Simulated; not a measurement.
# O2Pa2Br6, PBE: a self-consistent calculation at fixed positions

Program: an electronic-structure code (development build), plane waves with its own PAW datasets. The cell is strained, with displaced atoms. It was generated, and needn't be a real material.

## Input

Lengths are in Å, energies in eV and positions fractional. Keys for the starting density, mixing and convergence are left out.

```yaml
crystal:
  lattice:
    - [0.062483, 3.897611, -0.023851]
    - [8.66276, -1.812323, -0.090529]
    - [3.956583, 0.11316, -8.789053]
  atoms:
    - { symbol: O, position: [0.745251, 0.461218, 0.579464] }
    - { symbol: O, position: [0.260548, 0.535874, 0.424521] }
    - { symbol: Pa, position: [0.178301, 0.390677, 0.68729] }
    - { symbol: Pa, position: [0.800855, 0.598106, 0.318122] }
    - { symbol: Br, position: [0.339305, 0.658316, 0.75746] }
    - { symbol: Br, position: [0.664698, 0.341275, 0.24577] }
    - { symbol: Br, position: [0.621481, 0.235703, 0.931955] }
    - { symbol: Br, position: [0.38287, 0.76988, 0.062726] }
    - { symbol: Br, position: [0.062995, 0.094038, 0.651429] }
    - { symbol: Br, position: [0.947329, 0.896371, 0.349775] }
kpoints:
  mp_grid: { grid: [5, 3, 2], shift: [0.0, 0.5, 0.5] }
magnetization:
  spin_polarized: false
scf:
  occupations: { method: fermi_dirac }
  lower_state_search: "off"
hamiltonian:
  pseudopotentials: { kind: paw }
  xc: pbe
basis:
  ecutwfc: 420
```

## Result

- Free energy: -45145.0340 eV per cell, -4514.5034 eV per atom (its zero depends on the PAW datasets)
- Energy extrapolated to zero smearing: -45145.0335 eV per cell
- Valence electrons: 80
- k-points at the start of the run: 15
- Spin: not polarised

Electrons near each atom are the smooth valence density's integral over a sphere (radii in Å: O 0.95, Pa 1.40, Br 1.40). The spheres may overlap, only waves up to 11 Å⁻¹ are summed, and the values aren't ionic charges.

| Atom | Electrons |
|---|---|
| O 1 | 5.81 |
| O 2 | 5.80 |
| Pa 3 | 9.82 |
| Pa 4 | 9.82 |
| Br 5 | 6.07 |
| Br 6 | 6.12 |
| Br 7 | 6.09 |
| Br 8 | 6.05 |
| Br 9 | 6.05 |
| Br 10 | 6.06 |

Long-wave Fourier components of the smooth valence density, as its integral over the cell times exp(-iG·r), in electrons:

| h k l | d, Å | Re | Im |
|---|---|---|---|
| 0 0 1 | 8.741 | -14.6 | 0.50 |
| 0 1 0 | 7.884 | -23.7 | -0.39 |
| 0 1 1 | 7.678 | 25.3 | 0.39 |
| 0 1 -1 | 4.915 | -0.30 | -0.12 |
| 0 1 2 | 4.767 | -1.73 | -0.02 |
| 0 0 2 | 4.371 | -10.4 | 0.62 |
| 0 2 1 | 4.343 | -18.9 | -0.48 |
| 0 2 0 | 3.942 | 3.87 | 0.85 |
| 0 2 2 | 3.839 | 7.25 | -0.28 |
| 1 0 0 | 3.804 | 1.89 | 0.22 |
| 1 -1 0 | 3.761 | -0.25 | -0.29 |
| 1 0 1 | 3.641 | 1.66 | 0.46 |
| 1 -1 -1 | 3.573 | 3.37 | 0.73 |
| 1 0 -1 | 3.352 | -20.6 | -0.70 |

This state isn't known to be the ground state.
